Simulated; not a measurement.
# Cu2S2, HSE06: a self-consistent calculation at fixed positions

Program: an electronic-structure code (development build), plane waves with its own PAW datasets. The cell is a known structure type with other elements put in, at an estimated volume. It was generated, and needn't be a real material.

## Input

Lengths are in Å, energies in eV and positions fractional. Keys for the starting density, mixing and convergence are left out.

```yaml
crystal:
  lattice:
    - [3.467796, 0.0, 0.0]
    - [0.0, 3.467796, 0.0]
    - [0.0, 0.0, 6.163886]
  atoms:
    - { symbol: Cu, position: [0.0, 0.5, 0.19], spin: 1.0 }
    - { symbol: Cu, position: [0.5, 0.0, 0.81], spin: 1.0 }
    - { symbol: S, position: [0.0, 0.5, 0.69] }
    - { symbol: S, position: [0.5, 0.0, 0.31] }
kpoints:
  mp_grid: { grid: [3, 3, 2], shift: [0, 0, 0] }
magnetization:
  spin_polarized: true
scf:
  occupations: { method: gaussian, width: 0.0259 }
hamiltonian:
  pseudopotentials: { kind: paw }
  xc: hse06
basis:
  ecutwfc: 420
```

## Result

The hybrid ran on the mesh above. Its free energy and density were then corrected to a 5×5×3 mesh, by adding the change that a PBE run showed between the two meshes.

- Free energy: -15052.0237 eV per cell, -3763.0059 eV per atom (its zero depends on the PAW datasets)
- Valence electrons: 50
- k-points at the start of the run: 6
- Spin: collinear
- Total spin moment of the cell: about 0.4 μB

Electrons near each atom are the smooth valence density's integral over a sphere (radii in Å: Cu 1.40, S 1.32). The spheres may overlap, only waves up to 11 Å⁻¹ are summed, and the values aren't ionic charges. The spin moments are the program's own, from other spheres that don't overlap.

| Atom | Electrons | Spin moment, μB |
|---|---|---|
| Cu 1 | 18.14 | 0.05 |
| Cu 2 | 18.14 | 0.05 |
| S 3 | 5.12 | 0.05 |
| S 4 | 5.12 | 0.05 |

Long-wave Fourier components of the smooth valence density, as the integral over the cell of the density times exp(-iG·r), in electrons:

| h k l | d, Å | Re | Im |
|---|---|---|---|
| 0 0 1 | 6.164 | 9.33 | 0.00 |
| 0 0 2 | 3.082 | -25.4 | 0.00 |
| 0 1 1 | 3.022 | 0.00 | 22.3 |
| 0 1 -1 | 3.022 | 0.00 | -22.3 |
| 1 0 1 | 3.022 | 0.00 | -22.3 |
| 1 0 -1 | 3.022 | 0.00 | 22.3 |
| 1 1 0 | 2.452 | -29.6 | 0.00 |
| 1 -1 0 | 2.452 | -29.6 | 0.00 |
| 0 1 2 | 2.304 | 0.00 | 19.1 |
| 0 1 -2 | 2.304 | 0.00 | -19.1 |
| 1 0 2 | 2.304 | 0.00 | -19.1 |
| 1 0 -2 | 2.304 | 0.00 | 19.1 |
| 1 1 1 | 2.278 | -8.29 | 0.00 |
| 1 1 -1 | 2.278 | -8.29 | 0.00 |

This state isn't known to be the ground state. The atoms' spin moments are those before the correction to the finer mesh.
